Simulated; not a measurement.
# RhHo, r2SCAN: a self-consistent calculation at fixed positions

Program: an electronic-structure code (development build), plane waves with its own PAW datasets. The cell is a known structure type with other elements put in, at an estimated volume. It was generated, and needn't be a real material.

## Input

Lengths are in Å, energies in eV and positions fractional. Keys for the starting density, mixing and convergence are left out.

```yaml
crystal:
  lattice:
    - [3.38070315, 0.0, 0.0]
    - [0.0, 3.38070315, 0.0]
    - [0.0, 0.0, 3.38070315]
  atoms:
    - { symbol: Rh, position: [0.5, 0.5, 0.5] }
    - { symbol: Ho, position: [0.0, 0.0, 0.0] }
kpoints:
  mp_grid: { grid: [5, 5, 5], shift: [0.0, 0.0, 0.0] }
magnetization:
  spin_polarized: true
scf:
  occupations: { method: tetrahedron }
hamiltonian:
  pseudopotentials: { kind: paw }
  xc: r2scan
basis:
  ecutwfc: 500
```

## Result

- Free energy: -17749.1892 eV per cell, -8874.5946 eV per atom (its zero depends on the PAW datasets)
- Valence electrons: 38
- k-points at the start of the run: 63 (the crystal's symmetry wasn't imposed)
- Spin: collinear
- Total spin moment of the cell: about 4.0 μB

Electrons near each atom are the smooth valence density's integral over a sphere (radii in Å: Rh 1.40, Ho 1.40). The spheres may overlap, only waves up to 11 Å⁻¹ are summed, and the values aren't ionic charges. The spin moments are the program's own, from other spheres that don't overlap.

| Atom | Electrons | Spin moment, μB |
|---|---|---|
| Rh 1 | 16.30 | -0.03 |
| Ho 2 | 18.93 | 3.98 |

Long-wave Fourier components of the smooth valence density, as its integral over the cell times exp(-iG·r), in electrons:

| h k l | d, Å | Re | Im |
|---|---|---|---|
| 0 0 1 | 3.381 | 2.67 | 0.00 |
| 0 1 0 | 3.381 | 2.67 | 0.00 |
| 1 0 0 | 3.381 | 2.67 | 0.00 |
| 0 1 1 | 2.390 | 19.7 | 0.00 |
| 0 1 -1 | 2.390 | 19.7 | 0.00 |
| 1 0 1 | 2.390 | 19.7 | 0.00 |
| 1 0 -1 | 2.390 | 19.7 | 0.00 |
| 1 1 0 | 2.390 | 19.7 | 0.00 |
| 1 -1 0 | 2.390 | 19.7 | 0.00 |
| 1 1 1 | 1.952 | 2.68 | 0.00 |
| 1 1 -1 | 1.952 | 2.68 | 0.00 |
| 1 -1 1 | 1.952 | 2.69 | 0.00 |
| 1 -1 -1 | 1.952 | 2.68 | 0.00 |
| 0 0 2 | 1.690 | 12.2 | 0.00 |

This state isn't known to be the ground state. An open f shell has many self-consistent states, and a run often ends in a higher one.
